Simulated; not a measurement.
# Nd4Pb2Zn10, LDA: a self-consistent calculation at fixed positions

Program: an electronic-structure code (development build), plane waves with its own PAW datasets. The cell is strained, with displaced atoms. It was generated, and needn't be a real material.

## Input

Lengths are in Å, energies in eV and positions fractional. Keys for the starting density, mixing and convergence are left out.

```yaml
crystal:
  lattice:
    - [4.291973, 0.001958, -0.011848]
    - [2.142338, -8.042117, -0.016922]
    - [0.024228, -0.012066, -8.745384]
  atoms:
    - { symbol: Nd, position: [0.794469, 0.409299, 0.749001] }
    - { symbol: Nd, position: [0.214476, 0.592155, 0.251912] }
    - { symbol: Nd, position: [0.006874, 0.999699, 0.001926] }
    - { symbol: Nd, position: [0.991102, 0.999634, 0.503825] }
    - { symbol: Pb, position: [0.450323, 0.111163, 0.745254] }
    - { symbol: Pb, position: [0.552817, 0.893828, 0.255588] }
    - { symbol: Zn, position: [0.192154, 0.636039, 0.892661] }
    - { symbol: Zn, position: [0.805014, 0.370482, 0.389508] }
    - { symbol: Zn, position: [0.824092, 0.365639, 0.111199] }
    - { symbol: Zn, position: [0.176709, 0.632626, 0.611831] }
    - { symbol: Zn, position: [0.344944, 0.307547, 0.987151] }
    - { symbol: Zn, position: [0.658363, 0.683868, 0.48514] }
    - { symbol: Zn, position: [0.650393, 0.68666, 0.013568] }
    - { symbol: Zn, position: [0.349377, 0.316938, 0.51426] }
    - { symbol: Zn, position: [0.60943, 0.783801, 0.75355] }
    - { symbol: Zn, position: [0.404261, 0.212952, 0.251363] }
kpoints:
  mp_grid: { grid: [4, 3, 2], shift: [0.5, 0.5, 0.5] }
magnetization:
  spin_polarized: false
scf:
  occupations: { method: fermi_dirac, width: 0.1313 }
  lower_state_search: "off"
hamiltonian:
  pseudopotentials: { kind: paw }
  xc: lda
basis:
  ecutwfc: 420
```

## Result

- Free energy: -84244.2337 eV per cell, -5265.2646 eV per atom (its zero depends on the PAW datasets)
- Energy extrapolated to zero smearing: -84242.4711 eV per cell
- Valence electrons: 204
- k-points at the start of the run: 12
- Spin: not polarised

Electrons near each atom are the smooth valence density's integral over a sphere (radii in Å: Nd 1.40, Pb 1.40, Zn 1.40). The spheres may overlap, only waves up to 11 Å⁻¹ are summed, and the values aren't ionic charges.

| Atom | Electrons |
|---|---|
| Nd 1 | 11.63 |
| Nd 2 | 11.63 |
| Nd 3 | 11.56 |
| Nd 4 | 11.58 |
| Pb 5 | 12.42 |
| Pb 6 | 12.41 |
| Zn 7 | 11.55 |
| Zn 8 | 11.56 |
| Zn 9 | 11.54 |
| Zn 10 | 11.55 |
| Zn 11 | 11.58 |
| Zn 12 | 11.61 |
| Zn 13 | 11.59 |
| Zn 14 | 11.62 |
| Zn 15 | 11.49 |
| Zn 16 | 11.50 |

Long-wave Fourier components of the smooth valence density, as its integral over the cell times exp(-iG·r), in electrons:

| h k l | d, Å | Re | Im |
|---|---|---|---|
| 0 0 1 | 8.745 | -0.72 | -0.09 |
| 0 1 0 | 8.043 | -19.4 | -0.01 |
| 0 1 1 | 5.928 | -10.5 | 0.14 |
| 0 1 -1 | 5.912 | 11.7 | 0.27 |
| 0 0 2 | 4.373 | 6.39 | 0.01 |
| 1 0 0 | 4.148 | -18.5 | 0.99 |
| 1 1 0 | 4.146 | -14.2 | 0.77 |
| 0 2 0 | 4.021 | -19.6 | -0.87 |
| 0 1 2 | 3.846 | -8.38 | -0.11 |
| 0 1 -2 | 3.837 | -4.99 | 0.70 |
| 1 1 1 | 3.755 | -2.98 | -2.71 |
| 1 0 1 | 3.754 | 3.60 | -0.81 |
| 1 0 -1 | 3.741 | -2.69 | -2.90 |
| 1 1 -1 | 3.737 | 3.46 | -1.54 |

This state isn't known to be the ground state.
